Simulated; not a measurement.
# RhLi, HSE06 with spin-orbit coupling: a self-consistent calculation at fixed positions

Program: an electronic-structure code (development build), plane waves with its own PAW datasets. The cell is a known structure type with other elements put in, at an estimated volume. It was generated, and needn't be a real material.

## Input

Lengths are in Å, energies in eV and positions fractional. Keys for the starting density, mixing and convergence are left out.

```yaml
crystal:
  lattice:
    - [2.867047, 0.0, 0.0]
    - [0.0, 2.867047, 0.0]
    - [0.0, 0.0, 2.867047]
  atoms:
    - { symbol: Rh, position: [0.5, 0.5, 0.5] }
    - { symbol: Li, position: [0.0, 0.0, 0.0] }
kpoints:
  mp_grid: { grid: [4, 4, 4], shift: [0, 0, 0] }
magnetization:
  noncollinear: true
  spin_orbit: true
scf:
  occupations: { method: fermi_dirac }
hamiltonian:
  pseudopotentials: { kind: paw_fr }
  xc: hse06
basis:
  ecutwfc: 420
```

## Result

The hybrid ran on the mesh above. Its free energy and density were then corrected to a 6×6×6 mesh, by adding the change that a PBE run showed between the two meshes.

- Free energy: -6608.3918 eV per cell, -3304.1959 eV per atom (its zero depends on the PAW datasets)
- Valence electrons: 20
- k-points at the start of the run: 10
- Spin: spinor wavefunctions, with every site's spin moment under 0.01 μB

Electrons near each atom are the smooth valence density's integral over a sphere (radii in Å: Rh 1.40, Li 1.40). The spheres may overlap, only waves up to 11 Å⁻¹ are summed, and the values aren't ionic charges.

| Atom | Electrons |
|---|---|
| Rh 1 | 16.24 |
| Li 2 | 3.67 |

Long-wave Fourier components of the smooth valence density, as the integral over the cell of the density times exp(-iG·r), in electrons:

| h k l | d, Å | Re | Im |
|---|---|---|---|
| 0 0 1 | 2.867 | -8.45 | 0.00 |
| 0 1 0 | 2.867 | -8.45 | 0.00 |
| 1 0 0 | 2.867 | -8.45 | 0.00 |
| 0 1 1 | 2.027 | 8.31 | 0.00 |
| 0 1 -1 | 2.027 | 8.31 | 0.00 |
| 1 0 1 | 2.027 | 8.31 | 0.00 |
| 1 0 -1 | 2.027 | 8.31 | 0.00 |
| 1 1 0 | 2.027 | 8.31 | 0.00 |
| 1 -1 0 | 2.027 | 8.31 | 0.00 |
| 1 1 1 | 1.655 | -3.43 | 0.00 |
| 1 1 -1 | 1.655 | -3.43 | 0.00 |
| 1 -1 1 | 1.655 | -3.43 | 0.00 |
| 1 -1 -1 | 1.655 | -3.43 | 0.00 |
| 0 0 2 | 1.433 | 4.53 | 0.00 |

This state isn't known to be the ground state.
